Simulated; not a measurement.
# H7Pt2Na4, PBE: a self-consistent calculation at fixed positions

Program: an electronic-structure code (development build), plane waves with its own PAW datasets. The cell is a crystal's, with a point defect. It was generated, and needn't be a real material.

## Input

Lengths are in Å, energies in eV and positions fractional. Keys for the starting density, mixing and convergence are left out.

```yaml
crystal:
  lattice:
    - [-5.403094, 0.063946, 7.080954]
    - [2.754272, -2.693136, 3.55656]
    - [2.656774, 2.562086, 3.530557]
  atoms:
    - { symbol: H, position: [0.383411, 0.386327, 0.831664] }
    - { symbol: H, position: [0.897822, 0.878199, 0.317162] }
    - { symbol: H, position: [0.10239, 0.692354, 0.10529] }
    - { symbol: H, position: [0.611185, 0.164307, 0.603258] }
    - { symbol: H, position: [0.112706, 0.080341, 0.688581] }
    - { symbol: H, position: [0.594188, 0.605366, 0.17267] }
    - { symbol: H, position: [0.896806, 0.287098, 0.899098] }
    - { symbol: Pt, position: [0.0031, 0.008591, 0.001269] }
    - { symbol: Pt, position: [0.492575, 0.530159, 0.51067] }
    - { symbol: Na, position: [0.141949, 0.596308, 0.675171] }
    - { symbol: Na, position: [0.632419, 0.158419, 0.094939] }
    - { symbol: Na, position: [0.376523, 0.885211, 0.862752] }
    - { symbol: Na, position: [0.897765, 0.370187, 0.396808] }
kpoints:
  mp_grid: { grid: [2, 4, 4], shift: [0.0, 0.0, 0.0] }
magnetization:
  spin_polarized: false
scf:
  occupations: { method: fermi_dirac }
hamiltonian:
  pseudopotentials: { kind: paw }
  xc: pbe
basis:
  ecutwfc: 420
```

## Result

- Free energy: -31105.3487 eV per cell, -2392.7191 eV per atom (its zero depends on the PAW datasets)
- Energy extrapolated to zero smearing: -31105.3076 eV per cell
- Valence electrons: 79
- k-points at the start of the run: 20
- Spin: not polarised

Electrons near each atom are the smooth valence density's integral over a sphere (radii in Å: H 0.66, Pt 1.40, Na 1.40). The spheres may overlap, only waves up to 11 Å⁻¹ are summed, and the values aren't ionic charges.

| Atom | Electrons |
|---|---|
| H 1 | 0.74 |
| H 2 | 0.76 |
| H 3 | 0.74 |
| H 4 | 0.58 |
| H 5 | 0.75 |
| H 6 | 0.70 |
| H 7 | 0.83 |
| Pt 8 | 17.66 |
| Pt 9 | 17.13 |
| Na 10 | 8.24 |
| Na 11 | 8.22 |
| Na 12 | 8.23 |
| Na 13 | 8.22 |

Long-wave Fourier components of the smooth valence density, as its integral over the cell times exp(-iG·r), in electrons:

| h k l | d, Å | Re | Im |
|---|---|---|---|
| 1 0 0 | 8.590 | 1.14 | -1.85 |
| 0 1 0 | 4.553 | -1.43 | -1.24 |
| 0 0 1 | 4.414 | 2.61 | 5.04 |
| 1 1 1 | 4.329 | 1.93 | 3.49 |
| 0 1 1 | 4.298 | 28.4 | -3.47 |
| 2 0 0 | 4.295 | 29.3 | -0.13 |
| 1 1 0 | 4.239 | 29.1 | -2.23 |
| 1 0 1 | 4.200 | 29.4 | -1.91 |
| 1 -1 0 | 3.837 | -1.42 | 4.98 |
| 1 0 -1 | 3.700 | -3.37 | 2.06 |
| 2 1 1 | 3.542 | 2.92 | 3.11 |
| 1 -1 -1 | 3.493 | 0.21 | -2.15 |
| 2 0 1 | 3.349 | -0.56 | -5.86 |
| 2 1 0 | 3.330 | -1.29 | 0.48 |

This state isn't known to be the ground state.
